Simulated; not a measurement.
# S4Tl3Ta, PBE: a self-consistent calculation at fixed positions

Program: an electronic-structure code (development build), plane waves with its own PAW datasets. The cell is strained, with displaced atoms. It was generated, and needn't be a real material.

## Input

Lengths are in Å, energies in eV and positions fractional. Keys for the starting density, mixing and convergence are left out.

```yaml
crystal:
  lattice:
    - [-4.030662, 3.799049, 3.837554]
    - [3.996446, -3.824192, 3.828481]
    - [3.981774, 3.775303, -3.862697]
  atoms:
    - { symbol: S, position: [0.367715, 0.362698, 0.373879] }
    - { symbol: S, position: [0.629891, 0.996911, 0.999043] }
    - { symbol: S, position: [0.007632, 0.003194, 0.636873] }
    - { symbol: S, position: [0.993329, 0.629173, 0.005098] }
    - { symbol: Tl, position: [0.004823, 0.498698, 0.503832] }
    - { symbol: Tl, position: [0.48724, 0.992619, 0.491385] }
    - { symbol: Tl, position: [0.496235, 0.500573, 0.999801] }
    - { symbol: Ta, position: [0.002314, 0.003518, 0.007192] }
kpoints:
  mp_grid: { grid: [4, 3, 4], shift: [0.0, 0.5, 0.5] }
magnetization:
  spin_polarized: false
scf:
  occupations: { method: fermi_dirac }
  lower_state_search: "off"
hamiltonian:
  pseudopotentials: { kind: paw }
  xc: pbe
basis:
  ecutwfc: 420
```

## Result

- Free energy: -47877.3581 eV per cell, -5984.6698 eV per atom (its zero depends on the PAW datasets)
- Energy extrapolated to zero smearing: -47877.3580 eV per cell
- Valence electrons: 76
- k-points at the start of the run: 24
- Spin: not polarised

Electrons near each atom are the smooth valence density's integral over a sphere (radii in Å: S 1.32, Tl 1.40, Ta 1.40). The spheres may overlap, only waves up to 11 Å⁻¹ are summed, and the values aren't ionic charges.

| Atom | Electrons |
|---|---|
| S 1 | 5.24 |
| S 2 | 5.21 |
| S 3 | 5.20 |
| S 4 | 5.20 |
| Tl 5 | 11.13 |
| Tl 6 | 11.16 |
| Tl 7 | 11.15 |
| Ta 8 | 10.94 |

Long-wave Fourier components of the smooth valence density, as the integral over the cell of the density times exp(-iG·r), in electrons:

| h k l | d, Å | Re | Im |
|---|---|---|---|
| 1 0 -1 | 5.552 | 2.73 | 0.98 |
| 1 -1 0 | 5.528 | 2.96 | 0.08 |
| 0 1 0 | 5.503 | 2.91 | 0.05 |
| 0 0 1 | 5.458 | 2.82 | -0.66 |
| 0 1 -1 | 5.406 | 2.61 | 0.89 |
| 1 0 0 | 5.370 | 2.76 | -1.59 |
| 1 -1 -1 | 3.989 | 24.7 | 0.24 |
| 1 1 -1 | 3.833 | 23.8 | 0.49 |
| 1 -1 1 | 3.787 | 23.7 | 0.46 |
| 2 -1 -1 | 3.225 | -1.71 | -8.36 |
| 1 -2 0 | 3.214 | -1.67 | 7.25 |
| 1 0 -2 | 3.205 | -2.09 | 8.20 |
| 0 1 1 | 3.179 | -1.65 | 6.14 |
| 1 1 -2 | 3.153 | -2.09 | 7.34 |

This state isn't known to be the ground state.
